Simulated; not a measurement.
# Sc10Ge6, r2SCAN: a self-consistent calculation at fixed positions

Program: an electronic-structure code (development build), plane waves with its own PAW datasets. The cell is a known structure type with other elements put in, at an estimated volume. It was generated, and needn't be a real material.

## Input

Lengths are in Å, energies in eV and positions fractional. Keys for the starting density, mixing and convergence are left out.

```yaml
crystal:
  lattice:
    - [7.867411, 0.0, 0.0]
    - [-3.933705, 6.813379, 0.0]
    - [0.0, 0.0, 5.705281]
  atoms:
    - { symbol: Sc, position: [0.2376, 0.0, 0.25] }
    - { symbol: Sc, position: [0.2376, 0.2376, 0.75] }
    - { symbol: Sc, position: [0.0, 0.2376, 0.25] }
    - { symbol: Sc, position: [0.7624, 0.0, 0.75] }
    - { symbol: Sc, position: [0.7624, 0.7624, 0.25] }
    - { symbol: Sc, position: [0.0, 0.7624, 0.75] }
    - { symbol: Sc, position: [0.33333, 0.66667, 0.0] }
    - { symbol: Sc, position: [0.66666, 0.33333, 0.5] }
    - { symbol: Sc, position: [0.66667, 0.33333, 0.0] }
    - { symbol: Sc, position: [0.33334, 0.66667, 0.5] }
    - { symbol: Ge, position: [0.60493, 0.0, 0.25] }
    - { symbol: Ge, position: [0.60493, 0.60493, 0.75] }
    - { symbol: Ge, position: [0.0, 0.60493, 0.25] }
    - { symbol: Ge, position: [0.39507, 0.0, 0.75] }
    - { symbol: Ge, position: [0.39507, 0.39507, 0.25] }
    - { symbol: Ge, position: [0.0, 0.39507, 0.75] }
kpoints:
  mp_grid: { grid: [3, 3, 3], shift: [0.0, 0.0, 0.0] }
magnetization:
  spin_polarized: false
scf:
  occupations: { method: cold, width: 0.0463 }
  lower_state_search: "off"
hamiltonian:
  pseudopotentials: { kind: paw }
  xc: r2scan
basis:
  ecutwfc: 500
```

## Result

- Free energy: -47237.9644 eV per cell, -2952.3728 eV per atom (its zero depends on the PAW datasets)
- Energy extrapolated to zero smearing: -47237.9639 eV per cell
- Valence electrons: 194
- k-points at the start of the run: 6
- Spin: not polarised

Electrons near each atom are the smooth valence density's integral over a sphere (radii in Å: Sc 1.40, Ge 1.40). The spheres may overlap, only waves up to 11 Å⁻¹ are summed, and the values aren't ionic charges.

| Atom | Electrons |
|---|---|
| Sc 1 | 9.51 |
| Sc 2 | 9.51 |
| Sc 3 | 9.51 |
| Sc 4 | 9.51 |
| Sc 5 | 9.51 |
| Sc 6 | 9.51 |
| Sc 7 | 9.63 |
| Sc 8 | 9.63 |
| Sc 9 | 9.63 |
| Sc 10 | 9.63 |
| Ge 11 | 13.23 |
| Ge 12 | 13.23 |
| Ge 13 | 13.23 |
| Ge 14 | 13.23 |
| Ge 15 | 13.23 |
| Ge 16 | 13.23 |

Long-wave Fourier components of the smooth valence density, as its integral over the cell times exp(-iG·r), in electrons:

| h k l | d, Å | Re | Im |
|---|---|---|---|
| 0 1 0 | 6.813 | -11.9 | 0.00 |
| 1 -1 0 | 6.813 | -11.9 | 0.00 |
| 1 0 0 | 6.813 | -11.9 | 0.00 |
| 1 1 0 | 3.934 | -11.5 | 0.00 |
| 1 -2 0 | 3.934 | -11.5 | 0.00 |
| 2 -1 0 | 3.934 | -11.5 | 0.00 |
| 0 2 0 | 3.407 | 3.75 | 0.00 |
| 2 -2 0 | 3.407 | 3.75 | 0.00 |
| 2 0 0 | 3.407 | 3.75 | 0.00 |
| 1 1 1 | 3.239 | 20.1 | 0.00 |
| 1 1 -1 | 3.239 | -20.1 | 0.00 |
| 1 -2 1 | 3.239 | 20.1 | 0.00 |
| 1 -2 -1 | 3.239 | -20.1 | 0.00 |
| 2 -1 1 | 3.239 | -20.1 | 0.00 |

This state isn't known to be the ground state.
